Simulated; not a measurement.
# Nd2N2, PBE +U: a self-consistent calculation at fixed positions

Program: an electronic-structure code (development build), plane waves with its own PAW datasets. The cell is a known structure type with other elements put in, at an estimated volume. It was generated, and needn't be a real material.

## Input

Lengths are in Å, energies in eV and positions fractional. Keys for the starting density, mixing and convergence are left out.

```yaml
crystal:
  lattice:
    - [2.45652846, 2.45652846, 0.0]
    - [-2.45652846, 2.45652846, 0.0]
    - [0.0, 0.0, 4.91305693]
  atoms:
    - { symbol: Nd, position: [0.0, 0.0, 0.0], spin: 3.0 }
    - { symbol: Nd, position: [0.5, 0.5, 0.5], spin: 3.0 }
    - { symbol: "N", position: [0.0, 0.0, 0.5] }
    - { symbol: "N", position: [0.5, 0.5, 0.0] }
kpoints:
  mp_grid: { grid: [5, 5, 4], shift: [0.0, 0.0, 0.0] }
magnetization:
  spin_polarized: true
scf:
  occupations: { method: fermi_dirac, width: 0.0737 }
hamiltonian:
  pseudopotentials: { kind: paw }
  xc: pbe
  hubbard:
    projectors: all-electron-ortho-atomic
    sites: [{ species: Nd, l: f, u_eff: 6.27 }]
basis:
  ecutwfc: 420
```

## Result

- Free energy: -15433.2749 eV per cell, -3858.3187 eV per atom (its zero depends on the PAW datasets)
- Energy extrapolated to zero smearing: -15433.2692 eV per cell
- Valence electrons: 38
- k-points at the start of the run: 51 (the crystal's symmetry wasn't imposed)
- Spin: collinear
- Total spin moment of the cell: about 6.0 μB

Electrons near each atom are the smooth valence density's integral over a sphere (radii in Å: Nd 1.40, N 1.02). The spheres may overlap, only waves up to 11 Å⁻¹ are summed, and the values aren't ionic charges. The spin moments are the program's own, from other spheres that don't overlap.

| Atom | Electrons | Spin moment, μB |
|---|---|---|
| Nd 1 | 11.74 | 2.90 |
| Nd 2 | 11.74 | 2.90 |
| N 3 | 4.88 | -0.12 |
| N 4 | 4.88 | -0.12 |

Long-wave Fourier components of the smooth valence density, as its integral over the cell times exp(-iG·r), in electrons:

| h k l | d, Å | Re | Im |
|---|---|---|---|
| 0 1 1 | 2.837 | 5.48 | 0.00 |
| 0 1 -1 | 2.837 | 5.48 | 0.00 |
| 1 0 1 | 2.837 | 5.48 | 0.00 |
| 1 0 -1 | 2.837 | 5.48 | 0.00 |
| 0 0 2 | 2.457 | 15.5 | 0.00 |
| 1 1 0 | 2.457 | 15.6 | 0.00 |
| 1 -1 0 | 2.457 | 15.5 | 0.00 |
| 1 1 2 | 1.737 | 6.96 | 0.00 |
| 1 1 -2 | 1.737 | 6.96 | 0.00 |
| 1 -1 2 | 1.737 | 6.96 | 0.00 |
| 1 -1 -2 | 1.737 | 6.96 | 0.00 |
| 0 2 0 | 1.737 | 6.96 | 0.00 |
| 2 0 0 | 1.737 | 6.96 | 0.00 |
| 0 1 3 | 1.481 | -0.05 | 0.00 |

This state isn't known to be the ground state. An open f shell has many self-consistent states, and a run often ends in a higher one.
